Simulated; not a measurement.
# Sb4La4Te4, PBEsol: a self-consistent calculation at fixed positions

Program: an electronic-structure code (development build), plane waves with its own PAW datasets. The cell is a known structure type with other elements put in, at an estimated volume. It was generated, and needn't be a real material.

## Input

Lengths are in Å, energies in eV and positions fractional. Keys for the starting density, mixing and convergence are left out.

```yaml
crystal:
  lattice:
    - [18.908602, 0.0, 0.0]
    - [0.0, 4.321875, 0.0]
    - [0.0, 0.0, 4.335778]
  atoms:
    - { symbol: Sb, position: [0.50068, 0.75, 0.2341] }
    - { symbol: Sb, position: [0.99932, 0.25, 0.7341] }
    - { symbol: Sb, position: [0.00068, 0.75, 0.2659] }
    - { symbol: Sb, position: [0.49932, 0.25, 0.7659] }
    - { symbol: La, position: [0.36143, 0.25, 0.2639] }
    - { symbol: La, position: [0.13857, 0.75, 0.7639] }
    - { symbol: La, position: [0.86143, 0.25, 0.2361] }
    - { symbol: La, position: [0.63857, 0.75, 0.7361] }
    - { symbol: Te, position: [0.18658, 0.25, 0.2639] }
    - { symbol: Te, position: [0.31342, 0.75, 0.7639] }
    - { symbol: Te, position: [0.68658, 0.25, 0.2361] }
    - { symbol: Te, position: [0.81342, 0.75, 0.7361] }
kpoints:
  mp_grid: { grid: [1, 4, 4], shift: [0.0, 0.0, 0.0] }
magnetization:
  spin_polarized: false
scf:
  occupations: { method: fermi_dirac }
  lower_state_search: "off"
hamiltonian:
  pseudopotentials: { kind: paw }
  xc: pbesol
basis:
  ecutwfc: 420
```

## Result

- Free energy: -77899.0923 eV per cell, -6491.5910 eV per atom (its zero depends on the PAW datasets)
- Energy extrapolated to zero smearing: -77899.0434 eV per cell
- Valence electrons: 168
- k-points at the start of the run: 9
- Spin: not polarised

Electrons near each atom are the smooth valence density's integral over a sphere (radii in Å: Sb 1.40, La 1.40, Te 1.40). The spheres may overlap, only waves up to 11 Å⁻¹ are summed, and the values aren't ionic charges.

| Atom | Electrons |
|---|---|
| Sb 1 | 13.14 |
| Sb 2 | 13.14 |
| Sb 3 | 13.14 |
| Sb 4 | 13.14 |
| La 5 | 8.22 |
| La 6 | 8.22 |
| La 7 | 8.22 |
| La 8 | 8.22 |
| Te 9 | 14.24 |
| Te 10 | 14.24 |
| Te 11 | 14.24 |
| Te 12 | 14.24 |

Long-wave Fourier components of the smooth valence density, as its integral over the cell times exp(-iG·r), in electrons:

| h k l | d, Å | Re | Im |
|---|---|---|---|
| 2 0 0 | 9.454 | 7.56 | 0.00 |
| 4 0 0 | 4.727 | 19.6 | 0.00 |
| 1 0 1 | 4.226 | -4.67 | 0.00 |
| 1 0 -1 | 4.226 | -4.67 | 0.00 |
| 2 0 1 | 3.941 | -10.4 | 0.00 |
| 2 0 -1 | 3.941 | 10.4 | 0.00 |
| 2 1 0 | 3.931 | -9.71 | 0.00 |
| 2 -1 0 | 3.931 | 9.71 | 0.00 |
| 3 0 1 | 3.572 | -2.06 | 0.00 |
| 3 0 -1 | 3.572 | -2.06 | 0.00 |
| 4 0 1 | 3.195 | 33.1 | 0.00 |
| 4 0 -1 | 3.195 | -33.1 | 0.00 |
| 4 1 0 | 3.190 | 34.5 | 0.00 |
| 4 -1 0 | 3.190 | -34.5 | 0.00 |

This state isn't known to be the ground state.
